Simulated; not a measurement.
# S2CrCu, a composed functional: a self-consistent calculation at fixed positions

Program: an electronic-structure code (development build), plane waves with its own PAW datasets. The cell is a known structure type with other elements put in, at an estimated volume. It was generated, and needn't be a real material.

## Input

Lengths are in Å, energies in eV and positions fractional. Keys for the starting density, mixing and convergence are left out.

```yaml
crystal:
  lattice:
    - [3.493906, 0.0, 0.0]
    - [-1.746953, 3.025812, 0.0]
    - [-1.746953, 1.008604, 6.136832]
  atoms:
    - { symbol: S, position: [0.261, 0.739, 0.783] }
    - { symbol: Cr, position: [0.0, 0.0, 0.0], spin: 3.0 }
    - { symbol: Cu, position: [0.144, 0.856, 0.432], spin: 1.0 }
    - { symbol: S, position: [0.739, 0.261, 0.217] }
kpoints:
  mp_grid: { grid: [4, 4, 2], shift: [0, 0, 0] }
magnetization:
  spin_polarized: true
scf:
  occupations: { method: fermi_dirac, width: 0.0747 }
hamiltonian:
  pseudopotentials: { kind: paw }
  xc: { preset: r2scan0, exx: 0.197 }
basis:
  ecutwfc: 500
```

## Result

The hybrid ran on the mesh above. Its free energy and density were then corrected to a 6×6×3 mesh, by adding the change that an r2SCAN run showed between the two meshes.

- Free energy: -11825.5107 eV per cell, -2956.3777 eV per atom (its zero depends on the PAW datasets)
- Valence electrons: 45
- k-points at the start of the run: 14
- Spin: collinear
- Total spin moment of the cell: about 3.0 μB

Electrons near each atom are the smooth valence density's integral over a sphere (radii in Å: S 1.32, Cr 1.40, Cu 1.40). The spheres may overlap, only waves up to 11 Å⁻¹ are summed, and the values aren't ionic charges. The spin moments are the program's own, from other spheres that don't overlap.

| Atom | Electrons | Spin moment, μB |
|---|---|---|
| S 1 | 5.56 | -0.09 |
| Cr 2 | 13.39 | 2.85 |
| Cu 3 | 18.73 | 0.00 |
| S 4 | 5.61 | -0.04 |

Long-wave Fourier components of the smooth valence density, as its integral over the cell times exp(-iG·r), in electrons:

| h k l | d, Å | Re | Im |
|---|---|---|---|
| 0 0 1 | 6.137 | -1.62 | -7.26 |
| 0 0 2 | 3.068 | 14.1 | 11.1 |
| 0 1 0 | 2.986 | 17.9 | 11.5 |
| 1 0 0 | 2.986 | 17.9 | -11.5 |
| 1 -1 -1 | 2.986 | 17.9 | 11.5 |
| 0 1 1 | 2.874 | 0.81 | -13.9 |
| 1 0 -1 | 2.874 | 0.81 | 13.9 |
| 1 -1 0 | 2.874 | 0.81 | -13.9 |
| 0 1 -1 | 2.528 | -0.17 | -6.16 |
| 1 0 1 | 2.528 | -0.17 | 6.16 |
| 1 -1 -2 | 2.528 | -0.17 | -6.16 |
| 0 1 2 | 2.338 | 4.25 | 12.6 |
| 1 0 -2 | 2.338 | 4.25 | -12.6 |
| 1 -1 1 | 2.338 | 4.25 | 12.6 |

This state isn't known to be the ground state. A hybrid can settle in a wrong state on a partly filled d or f shell, so these values are doubtful.
